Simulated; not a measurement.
# LaO6N3, a composed functional: a self-consistent calculation at fixed positions

Program: an electronic-structure code (development build), plane waves with its own PAW datasets. The cell is disordered. It was generated, and needn't be a real material.

## Input

Lengths are in Å, energies in eV and positions fractional. Keys for the starting density, mixing and convergence are left out.

```yaml
crystal:
  lattice:
    - [4.896477, 0.627124, 0.704369]
    - [0.521788, 5.553509, -1.181696]
    - [0.062382, -0.420797, 5.661294]
  atoms:
    - { symbol: La, position: [0.983866, 0.481218, 0.432183] }
    - { symbol: O, position: [0.001568, 0.690234, 0.98152] }
    - { symbol: O, position: [0.639811, 0.568397, 0.027819] }
    - { symbol: O, position: [0.522976, 0.156105, 0.49326] }
    - { symbol: O, position: [0.362471, 0.423036, 0.830391] }
    - { symbol: O, position: [0.088671, 0.044264, 0.668141] }
    - { symbol: O, position: [0.90676, 0.960908, 0.302497] }
    - { symbol: "N", position: [0.76347, 0.016584, 0.931435] }
    - { symbol: "N", position: [0.422654, 0.807425, 0.382542] }
    - { symbol: "N", position: [0.370697, 0.95906, 0.082062] }
kpoints:
  mp_grid: { grid: [4, 4, 4], shift: [0.5, 0.0, 0.5] }
magnetization:
  spin_polarized: false
scf:
  occupations: { method: fermi_dirac, width: 0.0174 }
  lower_state_search: "off"
hamiltonian:
  pseudopotentials: { kind: paw }
  xc:
    exchange: { pbe: { weight: 1.0, kappa: 0.596, mu: 0.1903 } }
    correlation: { pbe: { weight: 1.0, beta: 0.0333 } }
basis:
  ecutwfc: 420
```

## Result

- Free energy: -10752.4169 eV per cell, -1075.2417 eV per atom (its zero depends on the PAW datasets)
- Energy extrapolated to zero smearing: -10752.4142 eV per cell
- Valence electrons: 62
- k-points at the start of the run: 32
- Spin: not polarised

Electrons near each atom are the smooth valence density's integral over a sphere (radii in Å: La 1.40, O 0.95, N 1.02). The spheres may overlap, only waves up to 11 Å⁻¹ are summed, and the values aren't ionic charges.

| Atom | Electrons |
|---|---|
| La 1 | 7.83 |
| O 2 | 5.20 |
| O 3 | 5.20 |
| O 4 | 5.19 |
| O 5 | 5.18 |
| O 6 | 5.20 |
| O 7 | 5.21 |
| N 8 | 4.05 |
| N 9 | 4.14 |
| N 10 | 4.07 |

Long-wave Fourier components of the smooth valence density, as its integral over the cell times exp(-iG·r), in electrons:

| h k l | d, Å | Re | Im |
|---|---|---|---|
| 0 0 1 | 5.338 | 1.37 | -2.34 |
| 0 1 0 | 5.325 | 4.63 | 3.84 |
| 1 0 0 | 4.798 | 2.65 | 0.69 |
| 0 1 -1 | 4.546 | -11.1 | 11.2 |
| 1 1 0 | 4.070 | -1.01 | 4.43 |
| 1 0 1 | 3.998 | 2.09 | 3.07 |
| 1 1 -1 | 3.343 | 6.84 | -0.68 |
| 0 1 1 | 3.291 | 1.38 | 4.92 |
| 1 -1 1 | 3.259 | 7.33 | 5.45 |
| 1 0 -1 | 3.253 | -6.77 | 3.25 |
| 1 -1 0 | 3.210 | 2.33 | -3.68 |
| 1 1 1 | 3.139 | -2.00 | 4.86 |
| 0 1 -2 | 2.756 | -3.08 | 7.44 |
| 0 2 -1 | 2.750 | 0.05 | -2.39 |

This state isn't known to be the ground state.
